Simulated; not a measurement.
# Ca2In4P4, a composed functional: a self-consistent calculation at fixed positions

Program: an electronic-structure code (development build), plane waves with its own PAW datasets. The cell is a slab in vacuum. It was generated, and needn't be a real material.

## Input

Lengths are in Å, energies in eV and positions fractional. Keys for the starting density, mixing and convergence are left out.

```yaml
crystal:
  lattice:
    - [17.638023, 0.0, 0.0]
    - [0.015364, -3.809803, 0.0]
    - [0.0, 0.0, 19.52598809]
  atoms:
    - { symbol: Ca, position: [0.498616, 0.17976, 0.43531728] }
    - { symbol: Ca, position: [0.004186, 0.082174, 0.44829482] }
    - { symbol: In, position: [0.328894, 0.120116, 0.55738502] }
    - { symbol: In, position: [0.815055, 0.576989, 0.49788106] }
    - { symbol: In, position: [0.156674, 0.18392, 0.56439606] }
    - { symbol: In, position: [0.667449, 0.649366, 0.49974161] }
    - { symbol: P, position: [0.395918, 0.705402, 0.48641772] }
    - { symbol: P, position: [0.898502, 0.104525, 0.56468272] }
    - { symbol: P, position: [0.076285, 0.588123, 0.49281931] }
    - { symbol: P, position: [0.602037, 0.125595, 0.5515858] }
kpoints:
  mp_grid: { grid: [1, 5, 1], shift: [0.0, 0.5, 0.0] }
magnetization:
  spin_polarized: false
scf:
  occupations: { method: methfessel_paxton, width: 0.1542 }
  lower_state_search: "off"
hamiltonian:
  pseudopotentials: { kind: paw }
  xc: { exchange: { rpbe: 0.61, rpw86: 0.39 }, correlation: pbe }
efield:
  axis: 3
  dipole_correction: true
  amplitude: -0.201
basis:
  ecutwfc: 420
```

## Result

- Free energy: -29189.2517 eV per cell, -2918.9252 eV per atom (its zero depends on the PAW datasets)
- Energy extrapolated to zero smearing: -29189.2482 eV per cell
- Valence electrons: 92
- k-points at the start of the run: 3
- Spin: not polarised

Electrons near each atom are the smooth valence density's integral over a sphere (radii in Å: Ca 1.40, In 1.40, P 1.39). The spheres may overlap, only waves up to 11 Å⁻¹ are summed, and the values aren't ionic charges.

| Atom | Electrons |
|---|---|
| Ca 1 | 8.43 |
| Ca 2 | 8.70 |
| In 3 | 11.39 |
| In 4 | 11.43 |
| In 5 | 11.33 |
| In 6 | 11.64 |
| P 7 | 4.44 |
| P 8 | 4.10 |
| P 9 | 4.58 |
| P 10 | 4.41 |

Long-wave Fourier components of the smooth valence density, as its integral over the cell times exp(-iG·r), in electrons:

| h k l | d, Å | Re | Im |
|---|---|---|---|
| 0 0 1 | 19.526 | -86.6 | 5.49 |
| 1 0 0 | 17.638 | 0.21 | 1.20 |
| 1 0 1 | 13.089 | 5.30 | -0.66 |
| 1 0 -1 | 13.089 | -5.69 | -4.07 |
| 0 0 2 | 9.763 | 71.9 | -9.36 |
| 2 0 0 | 8.819 | -1.25 | -2.27 |
| 1 0 2 | 8.542 | -9.69 | 2.85 |
| 1 0 -2 | 8.542 | 10.0 | 8.19 |
| 2 0 1 | 8.037 | 2.45 | -7.15 |
| 2 0 -1 | 8.037 | 1.09 | 11.4 |
| 2 0 2 | 6.544 | -4.40 | 14.9 |
| 2 0 -2 | 6.544 | -1.97 | -18.4 |
| 0 0 3 | 6.509 | -51.8 | 10.7 |
| 1 0 3 | 6.106 | 12.2 | -7.35 |

This state isn't known to be the ground state.
